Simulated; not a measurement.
# Ca2H2Cl2, r2SCAN: a self-consistent calculation at fixed positions

Program: an electronic-structure code (development build), plane waves with its own PAW datasets. The cell is a known structure type with other elements put in, then strained and with its atoms displaced. It was generated, and needn't be a real material.

## Input

Lengths are in Å, energies in eV and positions fractional. Keys for the starting density, mixing and convergence are left out.

```yaml
crystal:
  lattice:
    - [3.926503, 0.039727, -0.05371]
    - [0.039727, 3.819236, 0.029234]
    - [-0.110135, 0.059946, 7.849091]
  atoms:
    - { symbol: Ca, position: [0.967662, 0.490202, 0.140008] }
    - { symbol: Ca, position: [0.502108, 0.020407, 0.867548] }
    - { symbol: H, position: [0.025408, 0.999129, 0.994281] }
    - { symbol: H, position: [0.494785, 0.493483, 0.007285] }
    - { symbol: Cl, position: [0.009586, 0.49907, 0.677359] }
    - { symbol: Cl, position: [0.483247, 0.993037, 0.322064] }
kpoints:
  mp_grid: { grid: [5, 5, 3], shift: [0.5, 0.5, 0.0] }
magnetization:
  spin_polarized: false
scf:
  occupations: { method: fermi_dirac }
  lower_state_search: "off"
hamiltonian:
  pseudopotentials: { kind: paw }
  xc: r2scan
basis:
  ecutwfc: 500
```

## Result

- Free energy: -5851.9270 eV per cell, -975.3212 eV per atom (its zero depends on the PAW datasets)
- Energy extrapolated to zero smearing: -5851.9270 eV per cell
- Valence electrons: 36
- k-points at the start of the run: 38
- Spin: not polarised

Electrons near each atom are the smooth valence density's integral over a sphere (radii in Å: Ca 1.40, H 0.66, Cl 1.28). The spheres may overlap, only waves up to 11 Å⁻¹ are summed, and the values aren't ionic charges.

| Atom | Electrons |
|---|---|
| Ca 1 | 8.39 |
| Ca 2 | 8.40 |
| H 3 | 0.72 |
| H 4 | 0.72 |
| Cl 5 | 6.19 |
| Cl 6 | 6.20 |

Long-wave Fourier components of the smooth valence density, as its integral over the cell times exp(-iG·r), in electrons:

| h k l | d, Å | Re | Im |
|---|---|---|---|
| 0 0 1 | 7.846 | 7.92 | -0.28 |
| 1 0 0 | 3.925 | -0.13 | 0.47 |
| 0 0 2 | 3.923 | -5.77 | 0.04 |
| 0 1 0 | 3.818 | -0.05 | -1.13 |
| 1 0 -1 | 3.550 | -1.09 | 2.50 |
| 1 0 1 | 3.471 | 0.40 | -0.54 |
| 0 1 1 | 3.455 | 0.70 | 0.84 |
| 0 1 -1 | 3.412 | -0.27 | -2.63 |
| 1 0 -2 | 2.814 | -1.58 | 15.3 |
| 1 1 0 | 2.766 | -14.7 | -0.98 |
| 0 1 2 | 2.758 | 0.70 | 15.3 |
| 1 0 2 | 2.737 | 0.60 | -14.8 |
| 0 1 -2 | 2.715 | 0.25 | -14.9 |
| 1 -1 0 | 2.709 | -14.5 | -1.42 |

This state isn't known to be the ground state.
